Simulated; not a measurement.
# S4C4N5Ca3, r2SCAN: a self-consistent calculation at fixed positions

Program: an electronic-structure code (development build), plane waves with its own PAW datasets. The system is an isolated atom, molecule or cluster in a periodic box.

## Input

Lengths are in Å, energies in eV and positions fractional. Keys for the starting density, mixing and convergence are left out.

```yaml
crystal:
  lattice:
    - [18.498155, 0.0, 0.0]
    - [0.0, 18.498155, 0.0]
    - [0.0, 0.0, 18.498155]
  atoms:
    - { symbol: S, position: [0.5, 0.5, 0.5] }
    - { symbol: C, position: [0.455070932, 0.568631714, 0.531215876] }
    - { symbol: "N", position: [0.42406027, 0.61866456, 0.552760058] }
    - { symbol: Ca, position: [0.393090711, 0.6608002, 0.679411181] }
    - { symbol: Ca, position: [0.65367756, 0.552303938, 0.468607049] }
    - { symbol: "N", position: [0.622708002, 0.594439578, 0.595258171] }
    - { symbol: C, position: [0.59169734, 0.644472425, 0.616802354] }
    - { symbol: S, position: [0.546768271, 0.713104139, 0.648018229] }
    - { symbol: Ca, position: [0.396107789, 0.380251509, 0.468607049] }
    - { symbol: "N", position: [0.427077347, 0.422387149, 0.341955926] }
    - { symbol: C, position: [0.458088009, 0.472419996, 0.320411744] }
    - { symbol: S, position: [0.503017078, 0.54105171, 0.289195868] }
    - { symbol: "N", position: [0.36513823, 0.422387149, 0.595258171] }
    - { symbol: C, position: [0.334127568, 0.472419996, 0.616802354] }
    - { symbol: S, position: [0.2891985, 0.54105171, 0.648018229] }
    - { symbol: "N", position: [0.681630041, 0.446612131, 0.552760058] }
kpoints:
  mp_grid: { grid: [1, 1, 1], shift: [0.0, 0.0, 0.0] }
magnetization:
  spin_polarized: true
scf:
  occupations: { method: fermi_dirac, width: 0.0437 }
hamiltonian:
  pseudopotentials: { kind: paw }
  xc: r2scan
basis:
  ecutwfc: 500
```

## Result

- Free energy: -12015.1847 eV per cell, -750.9490 eV per atom (its zero depends on the PAW datasets)
- Energy extrapolated to zero smearing: -12015.1572 eV per cell
- Valence electrons: 95
- k-points at the start of the run: 1
- Spin: collinear
- Total spin moment of the cell: about 1.0 μB

Electrons near each atom are the smooth valence density's integral over a sphere (radii in Å: S 1.32, C 1.06, N 1.02, Ca 1.40). The spheres may overlap, only waves up to 11 Å⁻¹ are summed, and the values aren't ionic charges. The spin moments are the program's own, from other spheres that don't overlap.

| Atom | Electrons | Spin moment, μB |
|---|---|---|
| S 1 | 5.71 | 0.00 |
| C 2 | 4.91 | 0.00 |
| N 3 | 5.34 | 0.00 |
| Ca 4 | 8.23 | -0.06 |
| Ca 5 | 8.28 | -0.04 |
| N 6 | 5.35 | 0.01 |
| C 7 | 4.91 | 0.00 |
| S 8 | 5.68 | 0.00 |
| Ca 9 | 8.23 | -0.04 |
| N 10 | 5.38 | 0.00 |
| C 11 | 4.90 | 0.00 |
| S 12 | 5.65 | 0.00 |
| N 13 | 5.36 | 0.00 |
| C 14 | 4.91 | 0.00 |
| S 15 | 5.68 | 0.00 |
| N 16 | 4.25 | 1.80 |

Long-wave Fourier components of the smooth valence density, as its integral over the cell times exp(-iG·r), in electrons:

| h k l | d, Å | Re | Im |
|---|---|---|---|
| 0 0 1 | 18.498 | -69.0 | 16.0 |
| 0 1 0 | 18.498 | -75.1 | 16.6 |
| 1 0 0 | 18.498 | -70.4 | -11.4 |
| 0 1 1 | 13.080 | 38.4 | -15.4 |
| 0 1 -1 | 13.080 | 73.1 | -1.67 |
| 1 0 1 | 13.080 | 56.6 | -2.53 |
| 1 0 -1 | 13.080 | 44.0 | 11.5 |
| 1 1 0 | 13.080 | 49.5 | -5.29 |
| 1 -1 0 | 13.080 | 59.5 | 22.6 |
| 1 1 1 | 10.680 | -25.1 | 8.00 |
| 1 1 -1 | 10.680 | -42.5 | 0.90 |
| 1 -1 1 | 10.680 | -65.3 | -14.6 |
| 1 -1 -1 | 10.680 | -25.7 | -6.31 |
| 0 0 2 | 9.249 | 19.1 | -25.2 |

This state isn't known to be the ground state.
